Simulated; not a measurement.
# O6Co2Nd2Sr2Cd2, PBE: a self-consistent calculation at fixed positions

Program: an electronic-structure code (development build), plane waves with its own PAW datasets. The cell is a stack of two films. It was generated, and needn't be a real material.

## Input

Lengths are in Å, energies in eV and positions fractional. Keys for the starting density, mixing and convergence are left out.

```yaml
crystal:
  lattice:
    - [3.691553, -7.9e-05, 0.050947]
    - [-0.000112, 5.332654, 0.058088]
    - [0.153985, 0.124145, 11.337751]
  atoms:
    - { symbol: O, position: [0.06775, 0.916714, 0.049013] }
    - { symbol: O, position: [0.081701, 0.417471, 0.263351] }
    - { symbol: O, position: [0.10338, 0.396856, 0.063817] }
    - { symbol: O, position: [0.123082, 0.905668, 0.266597] }
    - { symbol: O, position: [0.631446, 0.130399, 0.158335] }
    - { symbol: O, position: [0.565262, 0.697097, 0.370756] }
    - { symbol: Co, position: [0.097895, 0.170267, 0.154326] }
    - { symbol: Co, position: [0.105273, 0.660209, 0.382465] }
    - { symbol: Nd, position: [0.599756, 0.654133, 0.152538] }
    - { symbol: Nd, position: [0.621393, 0.17466, 0.380176] }
    - { symbol: Sr, position: [0.06308, 0.892469, 0.592206] }
    - { symbol: Sr, position: [0.067436, 0.396659, 0.852264] }
    - { symbol: Cd, position: [0.572233, 0.410961, 0.599774] }
    - { symbol: Cd, position: [0.578674, 0.931369, 0.855221] }
kpoints:
  mp_grid: { grid: [5, 4, 2], shift: [0.0, 0.5, 0.0] }
magnetization:
  spin_polarized: false
scf:
  occupations: { method: fermi_dirac }
  lower_state_search: "off"
hamiltonian:
  pseudopotentials: { kind: paw }
  xc: pbe
basis:
  ecutwfc: 420
```

## Result

- Free energy: -51914.4277 eV per cell, -3708.1734 eV per atom (its zero depends on the PAW datasets)
- Energy extrapolated to zero smearing: -51913.8297 eV per cell
- Valence electrons: 158
- k-points at the start of the run: 20
- Spin: not polarised

Electrons near each atom are the smooth valence density's integral over a sphere (radii in Å: O 0.95, Co 1.39, Nd 1.40, Sr 1.40, Cd 1.40). The spheres may overlap, only waves up to 11 Å⁻¹ are summed, and the values aren't ionic charges.

| Atom | Electrons |
|---|---|
| O 1 | 5.57 |
| O 2 | 5.75 |
| O 3 | 5.87 |
| O 4 | 5.73 |
| O 5 | 5.73 |
| O 6 | 5.74 |
| Co 7 | 19.61 |
| Co 8 | 17.99 |
| Nd 9 | 11.50 |
| Nd 10 | 11.62 |
| Sr 11 | 8.20 |
| Sr 12 | 8.12 |
| Cd 13 | 18.85 |
| Cd 14 | 18.72 |

Long-wave Fourier components of the smooth valence density, as its integral over the cell times exp(-iG·r), in electrons:

| h k l | d, Å | Re | Im |
|---|---|---|---|
| 0 0 1 | 11.332 | -1.83 | -30.4 |
| 0 0 2 | 5.666 | -9.99 | -2.49 |
| 0 1 0 | 5.332 | 1.10 | -1.99 |
| 0 1 1 | 4.865 | 19.5 | -4.27 |
| 0 1 -1 | 4.784 | 20.7 | -8.07 |
| 0 1 2 | 3.926 | -31.1 | 9.75 |
| 0 1 -2 | 3.841 | 19.2 | -6.05 |
| 0 0 3 | 3.777 | -15.2 | 2.41 |
| 1 0 0 | 3.691 | 1.44 | -1.92 |
| 1 0 1 | 3.538 | -5.31 | -26.7 |
| 1 0 -1 | 3.481 | 22.7 | 19.5 |
| 1 0 2 | 3.132 | -2.09 | -3.04 |
| 0 1 3 | 3.115 | -11.1 | 10.3 |
| 1 0 -2 | 3.054 | 0.13 | 5.25 |

This state isn't known to be the ground state.
